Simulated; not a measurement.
# Tl5Ho5, a composed functional: a self-consistent calculation at fixed positions

Program: an electronic-structure code (development build), plane waves with its own PAW datasets. The cell is a slab in vacuum. It was generated, and needn't be a real material.

## Input

Lengths are in Å, energies in eV and positions fractional. Keys for the starting density, mixing and convergence are left out.

```yaml
crystal:
  lattice:
    - [3.73951, 0.0, 0.0]
    - [0.007162, -3.749849, 0.0]
    - [0.0, 0.0, 33.98133733]
  atoms:
    - { symbol: Tl, position: [0.478296, 0.488471, 0.31396286] }
    - { symbol: Tl, position: [0.459073, 0.540996, 0.42025713] }
    - { symbol: Tl, position: [0.459608, 0.501335, 0.53596917] }
    - { symbol: Tl, position: [0.550694, 0.51132, 0.64865144] }
    - { symbol: Tl, position: [0.492342, 0.487866, 0.7498627] }
    - { symbol: Ho, position: [0.085576, 0.013179, 0.2501373] }
    - { symbol: Ho, position: [0.017719, 0.053514, 0.36610051] }
    - { symbol: Ho, position: [0.009284, 0.043275, 0.47610164] }
    - { symbol: Ho, position: [0.029092, 0.044528, 0.58658929] }
    - { symbol: Ho, position: [0.940792, 0.967858, 0.69200887] }
kpoints:
  mp_grid: { grid: [5, 5, 1], shift: [0.5, 0.0, 0.0] }
magnetization:
  spin_polarized: false
scf:
  occupations: { method: fermi_dirac }
  lower_state_search: "off"
hamiltonian:
  pseudopotentials: { kind: paw }
  xc:
    exchange: { pbe: { weight: 1.0, kappa: 0.599, mu: 0.2183 } }
    correlation: pbesol
efield:
  axis: 3
  dipole_correction: true
basis:
  ecutwfc: 420
```

## Result

- Free energy: -113852.6185 eV per cell, -11385.2619 eV per atom (its zero depends on the PAW datasets)
- Energy extrapolated to zero smearing: -113850.8974 eV per cell
- Valence electrons: 170
- k-points at the start of the run: 13
- Spin: not polarised

Electrons near each atom are the smooth valence density's integral over a sphere (radii in Å: Tl 1.40, Ho 1.40). The spheres may overlap, only waves up to 11 Å⁻¹ are summed, and the values aren't ionic charges.

| Atom | Electrons |
|---|---|
| Tl 1 | 11.44 |
| Tl 2 | 11.46 |
| Tl 3 | 11.47 |
| Tl 4 | 11.54 |
| Tl 5 | 11.27 |
| Ho 6 | 18.90 |
| Ho 7 | 19.02 |
| Ho 8 | 18.96 |
| Ho 9 | 18.99 |
| Ho 10 | 19.10 |

Long-wave Fourier components of the smooth valence density, as its integral over the cell times exp(-iG·r), in electrons:

| h k l | d, Å | Re | Im |
|---|---|---|---|
| 0 0 1 | 33.981 | -96.6 | -1.15 |
| 0 0 2 | 16.991 | -16.0 | -3.21 |
| 0 0 3 | 11.327 | 30.3 | 2.16 |
| 0 0 4 | 8.495 | 11.6 | 6.21 |
| 0 0 5 | 6.796 | -11.4 | -3.91 |
| 0 0 6 | 5.664 | -11.1 | -10.5 |
| 0 0 7 | 4.854 | 1.94 | 9.32 |
| 0 0 8 | 4.248 | 10.6 | 17.1 |
| 0 0 9 | 3.776 | 5.36 | -36.9 |
| 0 1 0 | 3.750 | 32.6 | -10.1 |
| 1 0 0 | 3.740 | 32.1 | -10.9 |
| 0 1 1 | 3.727 | -24.5 | -3.88 |
| 0 1 -1 | 3.727 | -12.9 | 19.8 |
| 1 0 1 | 3.717 | -36.7 | -5.30 |

This state isn't known to be the ground state.
